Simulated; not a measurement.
# Rb2F2B4Se2, r2SCAN: a self-consistent calculation at fixed positions

Program: an electronic-structure code (development build), plane waves with its own PAW datasets. The cell is a known structure type with other elements put in, at an estimated volume. It was generated, and needn't be a real material.

## Input

Lengths are in Å, energies in eV and positions fractional. Keys for the starting density, mixing and convergence are left out.

```yaml
crystal:
  lattice:
    - [7.250365, 0.0, 0.0]
    - [0.0, 5.931106, 0.0]
    - [-1.441965, 0.0, 4.675575]
  atoms:
    - { symbol: Rb, position: [0.2854, 0.25, 0.1543] }
    - { symbol: Rb, position: [0.7146, 0.75, 0.8457] }
    - { symbol: F, position: [0.877, 0.25, 0.766] }
    - { symbol: F, position: [0.123, 0.75, 0.234] }
    - { symbol: B, position: [0.6976, 0.0422, 0.3319] }
    - { symbol: B, position: [0.3024, 0.5422, 0.6681] }
    - { symbol: B, position: [0.3024, 0.9578, 0.6681] }
    - { symbol: B, position: [0.6976, 0.4578, 0.3319] }
    - { symbol: Se, position: [0.8305, 0.25, 0.4221] }
    - { symbol: Se, position: [0.1695, 0.75, 0.5779] }
kpoints:
  mp_grid: { grid: [3, 3, 4], shift: [0.0, 0.0, 0.0] }
magnetization:
  spin_polarized: false
scf:
  occupations: { method: gaussian, width: 0.0133 }
  lower_state_search: "off"
hamiltonian:
  pseudopotentials: { kind: paw }
  xc: r2scan
basis:
  ecutwfc: 500
```

## Result

- Free energy: -19732.6258 eV per cell, -1973.2626 eV per atom (its zero depends on the PAW datasets)
- Energy extrapolated to zero smearing: -19732.6256 eV per cell
- Valence electrons: 76
- k-points at the start of the run: 14
- Spin: not polarised

Electrons near each atom are the smooth valence density's integral over a sphere (radii in Å: Rb 1.40, F 0.96, B 1.15, Se 1.40). The spheres may overlap, only waves up to 11 Å⁻¹ are summed, and the values aren't ionic charges.

| Atom | Electrons |
|---|---|
| Rb 1 | 7.51 |
| Rb 2 | 7.51 |
| F 3 | 6.93 |
| F 4 | 6.93 |
| B 5 | 3.47 |
| B 6 | 3.47 |
| B 7 | 3.47 |
| B 8 | 3.47 |
| Se 9 | 17.42 |
| Se 10 | 17.42 |

Long-wave Fourier components of the smooth valence density, as its integral over the cell times exp(-iG·r), in electrons:

| h k l | d, Å | Re | Im |
|---|---|---|---|
| 1 0 0 | 6.928 | 16.6 | 0.00 |
| 0 0 1 | 4.676 | -19.2 | 0.00 |
| 1 0 -1 | 4.546 | -9.93 | 0.00 |
| 1 1 0 | 4.506 | 21.6 | 0.00 |
| 1 -1 0 | 4.506 | -21.6 | 0.00 |
| 0 1 1 | 3.672 | -9.55 | 0.00 |
| 0 1 -1 | 3.672 | 9.55 | 0.00 |
| 1 1 -1 | 3.608 | -29.0 | 0.00 |
| 1 -1 -1 | 3.608 | 29.0 | 0.00 |
| 2 0 0 | 3.464 | -26.4 | 0.00 |
| 1 0 1 | 3.435 | -9.85 | 0.00 |
| 2 0 -1 | 3.285 | 11.0 | 0.00 |
| 2 1 0 | 2.991 | 32.1 | 0.00 |
| 2 -1 0 | 2.991 | -32.1 | 0.00 |

This state isn't known to be the ground state.
